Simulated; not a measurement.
# O6Ba2B2Ca, PBE: a self-consistent calculation at fixed positions

Program: an electronic-structure code (development build), plane waves with its own PAW datasets. The cell is disordered. It was generated, and needn't be a real material.

## Input

Lengths are in Å, energies in eV and positions fractional. Keys for the starting density, mixing and convergence are left out.

```yaml
crystal:
  lattice:
    - [5.63903, -1.122229, -0.333243]
    - [0.226635, 4.878874, -0.596505]
    - [1.016072, 0.047932, 5.809481]
  atoms:
    - { symbol: O, position: [0.647376, 0.682677, 0.520523] }
    - { symbol: O, position: [0.946993, 0.687305, 0.940902] }
    - { symbol: Ba, position: [0.880108, 0.292183, 0.288912] }
    - { symbol: Ba, position: [0.333096, 0.854587, 0.285073] }
    - { symbol: O, position: [0.424195, 0.400871, 0.496698] }
    - { symbol: O, position: [0.774646, 0.762683, 0.190215] }
    - { symbol: O, position: [0.623179, 0.313162, 0.690762] }
    - { symbol: O, position: [0.93074, 0.91834, 0.568278] }
    - { symbol: B, position: [0.097348, 0.535715, 0.671426] }
    - { symbol: B, position: [0.671959, 0.919366, 0.783988] }
    - { symbol: Ca, position: [0.226824, 0.123032, 0.819313] }
kpoints:
  mp_grid: { grid: [3, 4, 3], shift: [0.5, 0.5, 0.5] }
magnetization:
  spin_polarized: false
scf:
  occupations: { method: fermi_dirac }
  lower_state_search: "off"
hamiltonian:
  pseudopotentials: { kind: paw }
  xc: pbe
basis:
  ecutwfc: 420
```

## Result

- Free energy: -17418.8175 eV per cell, -1583.5289 eV per atom (its zero depends on the PAW datasets)
- Energy extrapolated to zero smearing: -17418.7312 eV per cell
- Valence electrons: 72
- k-points at the start of the run: 18
- Spin: not polarised

Electrons near each atom are the smooth valence density's integral over a sphere (radii in Å: O 0.95, Ba 1.40, B 1.15, Ca 1.40). The spheres may overlap, only waves up to 11 Å⁻¹ are summed, and the values aren't ionic charges.

| Atom | Electrons |
|---|---|
| O 1 | 5.44 |
| O 2 | 5.47 |
| Ba 3 | 7.48 |
| Ba 4 | 7.44 |
| O 5 | 5.46 |
| O 6 | 5.49 |
| O 7 | 5.43 |
| O 8 | 5.53 |
| B 9 | 2.27 |
| B 10 | 2.26 |
| Ca 11 | 8.56 |

Long-wave Fourier components of the smooth valence density, as the integral over the cell of the density times exp(-iG·r), in electrons:

| h k l | d, Å | Re | Im |
|---|---|---|---|
| 0 0 1 | 5.839 | -11.5 | 2.87 |
| 1 0 0 | 5.675 | 2.57 | 7.01 |
| 0 1 0 | 4.852 | 1.79 | 4.87 |
| 1 0 1 | 4.282 | 12.6 | -3.96 |
| 1 -1 0 | 3.953 | 11.9 | -9.82 |
| 0 1 -1 | 3.907 | -4.07 | 1.19 |
| 1 0 -1 | 3.885 | 4.17 | -2.62 |
| 0 1 1 | 3.578 | 11.7 | 3.86 |
| 1 -1 1 | 3.510 | 1.74 | 2.34 |
| 1 1 0 | 3.470 | -2.98 | -0.46 |
| 1 -1 -1 | 3.079 | -15.0 | -10.5 |
| 1 1 -1 | 2.989 | -3.86 | -1.43 |
| 1 1 1 | 2.977 | -15.8 | -1.43 |
| 0 0 2 | 2.919 | -3.02 | -0.22 |

This state isn't known to be the ground state.
